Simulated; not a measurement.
# OsF3, r2SCAN: a self-consistent calculation at fixed positions

Program: an electronic-structure code (development build), plane waves with its own PAW datasets. The system is an isolated atom, molecule or cluster in a periodic box.

## Input

Lengths are in Å, energies in eV and positions fractional. Keys for the starting density, mixing and convergence are left out.

```yaml
crystal:
  lattice:
    - [12.840902, 0.0, 0.0]
    - [0.0, 12.501116, 0.0]
    - [0.0, 0.0, 12.541481]
  atoms:
    - { symbol: Os, position: [0.489948954, 0.49334971, 0.521409328] }
    - { symbol: F, position: [0.387805069, 0.601654218, 0.570577342] }
    - { symbol: F, position: [0.612194931, 0.458662565, 0.602936317] }
    - { symbol: F, position: [0.456923599, 0.398345782, 0.397063683] }
kpoints:
  mp_grid: { grid: [1, 1, 1], shift: [0.0, 0.0, 0.0] }
magnetization:
  spin_polarized: false
scf:
  occupations: { method: fermi_dirac }
  lower_state_search: "off"
hamiltonian:
  pseudopotentials: { kind: paw }
  xc: r2scan
total_charge: 1
basis:
  ecutwfc: 500
```

## Result

- Free energy: -13811.2360 eV per cell, -3452.8090 eV per atom (its zero depends on the PAW datasets)
- Energy extrapolated to zero smearing: -13811.0566 eV per cell
- Valence electrons: 36
- k-points at the start of the run: 1
- Spin: not polarised

Electrons near each atom are the smooth valence density's integral over a sphere (radii in Å: Os 1.40, F 0.96). The spheres may overlap, only waves up to 11 Å⁻¹ are summed, and the values aren't ionic charges.

| Atom | Electrons |
|---|---|
| Os 1 | 14.27 |
| F 2 | 6.54 |
| F 3 | 6.56 |
| F 4 | 6.53 |

Long-wave Fourier components of the smooth valence density, as its integral over the cell times exp(-iG·r), in electrons:

| h k l | d, Å | Re | Im |
|---|---|---|---|
| 1 0 0 | 12.841 | -31.6 | -2.78 |
| 0 0 1 | 12.541 | -31.6 | 4.89 |
| 0 1 0 | 12.501 | -32.2 | -2.39 |
| 1 0 1 | 8.972 | 26.2 | -0.46 |
| 1 0 -1 | 8.972 | 29.6 | 6.07 |
| 1 1 0 | 8.957 | 31.0 | 4.38 |
| 1 -1 0 | 8.957 | 25.8 | -1.11 |
| 0 1 1 | 8.854 | 25.3 | -3.32 |
| 0 1 -1 | 8.854 | 31.4 | 6.43 |
| 1 1 1 | 7.289 | -23.0 | 2.08 |
| 1 1 -1 | 7.289 | -31.9 | -9.56 |
| 1 -1 1 | 7.289 | -23.8 | 1.13 |
| 1 -1 -1 | 7.289 | -21.9 | -0.86 |
| 2 0 0 | 6.420 | 20.9 | 5.09 |

This state isn't known to be the ground state.
